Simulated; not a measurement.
# LaBNi4, PBE: a self-consistent calculation at fixed positions

Program: an electronic-structure code (development build), plane waves with its own PAW datasets. The cell is a known structure type with other elements put in, then strained and with its atoms displaced. It was generated, and needn't be a real material.

## Input

Lengths are in Å, energies in eV and positions fractional. Keys for the starting density, mixing and convergence are left out.

```yaml
crystal:
  lattice:
    - [4.240031, -0.039806, 0.049645]
    - [-0.039806, 4.060044, 0.14474]
    - [0.066751, 0.194612, 5.417576]
  atoms:
    - { symbol: La, position: [0.005162, 0.996857, 0.492036] }
    - { symbol: B, position: [0.962535, 0.022718, 0.990539] }
    - { symbol: Ni, position: [0.506315, 0.480167, 0.241736] }
    - { symbol: Ni, position: [0.491605, 0.472467, 0.76731] }
    - { symbol: Ni, position: [0.009367, 0.507591, 0.009021] }
    - { symbol: Ni, position: [0.50183, 0.986871, 0.014376] }
kpoints:
  mp_grid: { grid: [4, 5, 4], shift: [0.0, 0.0, 0.5] }
magnetization:
  spin_polarized: false
scf:
  occupations: { method: fermi_dirac }
  lower_state_search: "off"
hamiltonian:
  pseudopotentials: { kind: paw }
  xc: pbe
basis:
  ecutwfc: 420
```

## Result

- Free energy: -29764.9589 eV per cell, -4960.8265 eV per atom (its zero depends on the PAW datasets)
- Energy extrapolated to zero smearing: -29764.8335 eV per cell
- Valence electrons: 86
- k-points at the start of the run: 40
- Spin: not polarised

Electrons near each atom are the smooth valence density's integral over a sphere (radii in Å: La 1.40, B 1.15, Ni 1.38). The spheres may overlap, only waves up to 11 Å⁻¹ are summed, and the values aren't ionic charges.

| Atom | Electrons |
|---|---|
| La 1 | 8.19 |
| B 2 | 2.84 |
| Ni 3 | 17.62 |
| Ni 4 | 17.54 |
| Ni 5 | 17.89 |
| Ni 6 | 17.91 |

Long-wave Fourier components of the smooth valence density, as its integral over the cell times exp(-iG·r), in electrons:

| h k l | d, Å | Re | Im |
|---|---|---|---|
| 0 0 1 | 5.406 | 29.9 | -2.74 |
| 1 0 0 | 4.238 | -22.7 | -0.66 |
| 0 1 0 | 4.052 | -22.3 | -2.72 |
| 1 0 1 | 3.377 | -4.20 | 0.23 |
| 0 1 1 | 3.360 | -4.65 | 0.71 |
| 1 0 -1 | 3.296 | -6.57 | -0.59 |
| 0 1 -1 | 3.136 | -5.89 | 1.60 |
| 1 -1 0 | 2.959 | 4.93 | -2.09 |
| 1 1 0 | 2.899 | 4.77 | 4.71 |
| 0 0 2 | 2.703 | 4.35 | -1.85 |
| 1 -1 -1 | 2.635 | -24.9 | -0.14 |
| 1 1 1 | 2.631 | -27.0 | 2.40 |
| 1 -1 1 | 2.558 | -25.3 | 3.34 |
| 1 1 -1 | 2.485 | -22.5 | -0.46 |

This state isn't known to be the ground state.
